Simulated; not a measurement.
# HCl6Cs2, a composed functional: a self-consistent calculation at fixed positions

Program: an electronic-structure code (development build), plane waves with its own PAW datasets. The cell is a known structure type with other elements put in, then strained and with its atoms displaced. It was generated, and needn't be a real material.

## Input

Lengths are in Å, energies in eV and positions fractional. Keys for the starting density, mixing and convergence are left out.

```yaml
crystal:
  lattice:
    - [-0.040451, 5.238899, 5.222619]
    - [5.150345, 0.065345, 5.116823]
    - [5.179955, 5.162713, 0.035734]
  atoms:
    - { symbol: H, position: [0.014165, 0.996094, 0.99636] }
    - { symbol: Cl, position: [0.765986, 0.223629, 0.230494] }
    - { symbol: Cl, position: [0.24477, 0.77014, 0.233583] }
    - { symbol: Cl, position: [0.245394, 0.764844, 0.735332] }
    - { symbol: Cl, position: [0.763965, 0.232145, 0.76039] }
    - { symbol: Cl, position: [0.242101, 0.255763, 0.749942] }
    - { symbol: Cl, position: [0.755681, 0.770554, 0.234968] }
    - { symbol: Cs, position: [0.254078, 0.224567, 0.252984] }
    - { symbol: Cs, position: [0.747565, 0.745608, 0.742946] }
kpoints:
  mp_grid: { grid: [3, 3, 3], shift: [0.5, 0.5, 0.0] }
magnetization:
  spin_polarized: false
scf:
  occupations: { method: methfessel_paxton, width: 0.0294 }
  lower_state_search: "off"
hamiltonian:
  pseudopotentials: { kind: paw }
  xc: { exchange: r2scan, correlation: pbesol }
basis:
  ecutwfc: 500
```

## Result

- Free energy: -17931.5246 eV per cell, -1992.3916 eV per atom (its zero depends on the PAW datasets)
- Energy extrapolated to zero smearing: -17931.5235 eV per cell
- Valence electrons: 61
- k-points at the start of the run: 14
- Spin: not polarised

Electrons near each atom are the smooth valence density's integral over a sphere (radii in Å: H 0.66, Cl 1.28, Cs 1.40). The spheres may overlap, only waves up to 11 Å⁻¹ are summed, and the values aren't ionic charges.

| Atom | Electrons |
|---|---|
| H 1 | 0.29 |
| Cl 2 | 6.01 |
| Cl 3 | 6.01 |
| Cl 4 | 6.01 |
| Cl 5 | 6.00 |
| Cl 6 | 6.01 |
| Cl 7 | 6.01 |
| Cs 8 | 6.69 |
| Cs 9 | 6.68 |

Long-wave Fourier components of the smooth valence density, as its integral over the cell times exp(-iG·r), in electrons:

| h k l | d, Å | Re | Im |
|---|---|---|---|
| 1 0 0 | 6.054 | 2.46 | -0.14 |
| 1 1 1 | 5.991 | 2.29 | 0.03 |
| 0 0 1 | 5.935 | 2.05 | 0.09 |
| 0 1 0 | 5.890 | 5.06 | 0.10 |
| 0 1 1 | 5.185 | 0.27 | -3.08 |
| 1 0 1 | 5.167 | 0.06 | 1.35 |
| 1 1 0 | 5.150 | 0.05 | -0.63 |
| 2 1 1 | 3.699 | 0.14 | 1.94 |
| 1 0 -1 | 3.679 | 0.23 | 0.98 |
| 1 -1 0 | 3.663 | 0.24 | 0.69 |
| 1 1 2 | 3.656 | 0.26 | -0.81 |
| 1 2 1 | 3.630 | 0.06 | 1.12 |
| 0 1 -1 | 3.599 | 0.03 | 1.40 |
| 1 -1 -1 | 3.145 | 0.27 | 0.18 |

This state isn't known to be the ground state.
